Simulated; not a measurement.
# Zn4S4, B3LYP: a self-consistent calculation at fixed positions

Program: an electronic-structure code (development build), plane waves with its own PAW datasets. The cell is strained, with displaced atoms. It was generated, and needn't be a real material.

## Input

Lengths are in Å, energies in eV and positions fractional. Keys for the starting density, mixing and convergence are left out.

```yaml
crystal:
  lattice:
    - [3.78099, 0.093968, 0.03299]
    - [-1.809117, 3.301998, -0.004909]
    - [0.108048, 0.043815, 12.297541]
  atoms:
    - { symbol: Zn, position: [0.000277, 0.01299, 0.000819] }
    - { symbol: Zn, position: [0.015462, 0.991466, 0.498396] }
    - { symbol: Zn, position: [0.325764, 0.670793, 0.252762] }
    - { symbol: Zn, position: [0.676086, 0.337292, 0.750184] }
    - { symbol: S, position: [0.994986, 0.995557, 0.189373] }
    - { symbol: S, position: [0.996027, 0.003587, 0.685432] }
    - { symbol: S, position: [0.325889, 0.66228, 0.438016] }
    - { symbol: S, position: [0.677061, 0.335319, 0.937034] }
kpoints:
  mp_grid: { grid: [3, 3, 1], shift: [0, 0, 0] }
magnetization:
  spin_polarized: false
scf:
  occupations: { method: fermi_dirac, width: 0.0267 }
hamiltonian:
  pseudopotentials: { kind: paw }
  xc: b3lyp
basis:
  ecutwfc: 420
```

## Result

The hybrid ran on the mesh above. Its free energy and density were then corrected to a 5×5×2 mesh, by adding the change that a BLYP run showed between the two meshes.

- Free energy: -16943.0522 eV per cell, -2117.8815 eV per atom (its zero depends on the PAW datasets)
- Valence electrons: 72
- k-points at the start of the run: 5
- Spin: not polarised

Electrons near each atom are the smooth valence density's integral over a sphere (radii in Å: Zn 1.40, S 1.32). The spheres may overlap, only waves up to 11 Å⁻¹ are summed, and the values aren't ionic charges.

| Atom | Electrons |
|---|---|
| Zn 1 | 11.50 |
| Zn 2 | 11.56 |
| Zn 3 | 11.53 |
| Zn 4 | 11.52 |
| S 5 | 5.51 |
| S 6 | 5.51 |
| S 7 | 5.55 |
| S 8 | 5.51 |

Long-wave Fourier components of the smooth valence density, as its integral over the cell times exp(-iG·r), in electrons:

| h k l | d, Å | Re | Im |
|---|---|---|---|
| 0 0 1 | 12.296 | -0.33 | -0.20 |
| 0 0 2 | 6.148 | 0.01 | 0.49 |
| 0 0 3 | 4.099 | 0.52 | -0.15 |
| 1 0 0 | 3.361 | 13.2 | -0.62 |
| 0 1 0 | 3.346 | 11.9 | -0.02 |
| 1 0 1 | 3.257 | -17.7 | 6.00 |
| 0 1 1 | 3.234 | 17.3 | -6.61 |
| 1 0 -1 | 3.227 | 17.7 | 6.04 |
| 0 1 -1 | 3.223 | -17.2 | -5.52 |
| 1 -1 0 | 3.222 | 10.6 | -0.59 |
| 1 -1 1 | 3.126 | 16.2 | -2.63 |
| 1 -1 -1 | 3.108 | -16.1 | -2.76 |
| 0 0 4 | 3.074 | 34.1 | 10.8 |
| 1 0 2 | 2.972 | 19.3 | -6.48 |

This state isn't known to be the ground state.
